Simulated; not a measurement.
# Ge4N4O2, a composed functional: a self-consistent calculation at fixed positions

Program: an electronic-structure code (development build), plane waves with its own PAW datasets. The cell is a slab in vacuum. It was generated, and needn't be a real material.

## Input

Lengths are in Å, energies in eV and positions fractional. Keys for the starting density, mixing and convergence are left out.

```yaml
crystal:
  lattice:
    - [5.598641, 0.0, 0.0]
    - [2.429451, 4.939894, 0.0]
    - [0.0, 0.0, 20.63909353]
  atoms:
    - { symbol: Ge, position: [0.300691, 0.004709, 0.54982029] }
    - { symbol: Ge, position: [0.691319, 0.938939, 0.41183979] }
    - { symbol: Ge, position: [0.963241, 0.70098, 0.53472364] }
    - { symbol: Ge, position: [0.061816, 0.324035, 0.42294398] }
    - { symbol: "N", position: [0.3566, 0.061421, 0.46128273] }
    - { symbol: "N", position: [0.614018, 0.919021, 0.58816021] }
    - { symbol: "N", position: [0.929631, 0.667322, 0.45720621] }
    - { symbol: "N", position: [0.047102, 0.35165, 0.58549798] }
    - { symbol: O, position: [0.215948, 0.738865, 0.57559387] }
    - { symbol: O, position: [0.731554, 0.282178, 0.45062565] }
kpoints:
  mp_grid: { grid: [4, 4, 1], shift: [0.5, 0.0, 0.0] }
magnetization:
  spin_polarized: false
scf:
  occupations: { method: fermi_dirac, width: 0.0165 }
  lower_state_search: "off"
hamiltonian:
  pseudopotentials: { kind: paw }
  xc: { exchange: r2scan, correlation: pbe }
efield:
  axis: 3
  dipole_correction: true
basis:
  ecutwfc: 500
```

## Result

- Free energy: -19874.8763 eV per cell, -1987.4876 eV per atom (its zero depends on the PAW datasets)
- Energy extrapolated to zero smearing: -19874.8701 eV per cell
- Valence electrons: 88
- k-points at the start of the run: 8
- Spin: not polarised

Electrons near each atom are the smooth valence density's integral over a sphere (radii in Å: Ge 1.40, N 1.02, O 0.95). The spheres may overlap, only waves up to 11 Å⁻¹ are summed, and the values aren't ionic charges.

| Atom | Electrons |
|---|---|
| Ge 1 | 14.11 |
| Ge 2 | 13.39 |
| Ge 3 | 14.40 |
| Ge 4 | 13.48 |
| N 5 | 4.98 |
| N 6 | 4.66 |
| N 7 | 5.43 |
| N 8 | 4.53 |
| O 9 | 5.79 |
| O 10 | 5.50 |

Long-wave Fourier components of the smooth valence density, as the integral over the cell of the density times exp(-iG·r), in electrons:

| h k l | d, Å | Re | Im |
|---|---|---|---|
| 0 0 1 | 20.639 | -79.7 | -2.82 |
| 0 0 2 | 10.319 | 57.5 | 4.24 |
| 0 0 3 | 6.880 | -28.1 | -3.53 |
| 0 0 4 | 5.160 | -0.61 | 0.83 |
| 1 0 0 | 5.024 | 16.8 | -1.59 |
| 0 1 0 | 4.940 | 15.4 | 5.58 |
| 1 0 1 | 4.881 | -6.34 | 1.49 |
| 1 0 -1 | 4.881 | -25.2 | 2.88 |
| 0 1 1 | 4.804 | -21.2 | -5.70 |
| 0 1 -1 | 4.804 | -6.01 | -5.43 |
| 1 1 0 | 4.712 | -30.8 | -0.28 |
| 1 1 1 | 4.594 | 29.8 | 4.67 |
| 1 1 -1 | 4.594 | 25.3 | -3.97 |
| 1 0 2 | 4.517 | -3.68 | -2.45 |

This state isn't known to be the ground state.
